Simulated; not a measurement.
# Ba2Fe2O6, r2SCAN: a self-consistent calculation at fixed positions

Program: an electronic-structure code (development build), plane waves with its own PAW datasets. The cell is a known structure type with other elements put in, at an estimated volume. It was generated, and needn't be a real material.

## Input

Lengths are in Å, energies in eV and positions fractional. Keys for the starting density, mixing and convergence are left out.

```yaml
crystal:
  lattice:
    - [-3.93410959, 2.80032001, 2.8084636]
    - [0.0, -2.80032001, 2.8084636]
    - [-3.93410959, -2.80032001, -2.8084636]
  atoms:
    - { symbol: Ba, position: [0.0, 0.0, 0.0] }
    - { symbol: Ba, position: [0.5, 0.0, 0.5] }
    - { symbol: Fe, position: [0.0062, 0.5124, 0.4938] }
    - { symbol: Fe, position: [0.5062, 0.5124, 0.9938] }
    - { symbol: O, position: [0.2437, 0.4874, 0.7563] }
    - { symbol: O, position: [0.7437, 0.4874, 0.2563] }
    - { symbol: O, position: [0.00262, 0.99184, 0.49738] }
    - { symbol: O, position: [0.50262, 0.99184, 0.99738] }
    - { symbol: O, position: [0.24592, 0.50524, 0.25408] }
    - { symbol: O, position: [0.74592, 0.50524, 0.75408] }
kpoints:
  mp_grid: { grid: [3, 5, 3], shift: [0.0, 0.5, 0.0] }
magnetization:
  spin_polarized: true
scf:
  occupations: { method: gaussian, width: 0.0688 }
hamiltonian:
  pseudopotentials: { kind: paw }
  xc: r2scan
basis:
  ecutwfc: 500
```

## Result

- Free energy: -24318.5303 eV per cell, -2431.8530 eV per atom (its zero depends on the PAW datasets)
- Energy extrapolated to zero smearing: -24318.5278 eV per cell
- Valence electrons: 88
- k-points at the start of the run: 16
- Spin: collinear
- Total spin moment of the cell: about 8.0 μB

Electrons near each atom are the smooth valence density's integral over a sphere (radii in Å: Ba 1.40, Fe 1.40, O 0.95). The spheres may overlap, only waves up to 11 Å⁻¹ are summed, and the values aren't ionic charges. The spin moments are the program's own, from other spheres that don't overlap.

| Atom | Electrons | Spin moment, μB |
|---|---|---|
| Ba 1 | 7.45 | 0.01 |
| Ba 2 | 7.45 | 0.01 |
| Fe 3 | 16.13 | 3.24 |
| Fe 4 | 16.13 | 3.24 |
| O 5 | 5.68 | 0.14 |
| O 6 | 5.68 | 0.14 |
| O 7 | 5.68 | 0.13 |
| O 8 | 5.68 | 0.13 |
| O 9 | 5.68 | 0.14 |
| O 10 | 5.68 | 0.14 |

Long-wave Fourier components of the smooth valence density, as the integral over the cell of the density times exp(-iG·r), in electrons:

| h k l | d, Å | Re | Im |
|---|---|---|---|
| 0 1 0 | 3.966 | -25.0 | 2.05 |
| 1 0 -1 | 3.966 | -25.0 | 2.05 |
| 1 0 1 | 3.934 | -25.1 | 0.00 |
| 1 1 -1 | 2.808 | 18.4 | -2.35 |
| 1 -1 -1 | 2.800 | 18.8 | 0.00 |
| 0 0 2 | 2.793 | 18.6 | 3.10 |
| 1 1 1 | 2.793 | 18.7 | -3.10 |
| 1 -1 1 | 2.793 | 18.7 | 3.10 |
| 2 0 0 | 2.793 | 18.6 | -3.10 |
| 0 1 -2 | 2.286 | 6.37 | 4.35 |
| 2 1 0 | 2.286 | 6.37 | 4.35 |
| 0 1 2 | 2.281 | 6.15 | 0.00 |
| 2 -1 0 | 2.281 | 6.15 | 0.00 |
| 0 2 0 | 1.983 | 35.9 | -1.39 |

This state isn't known to be the ground state.
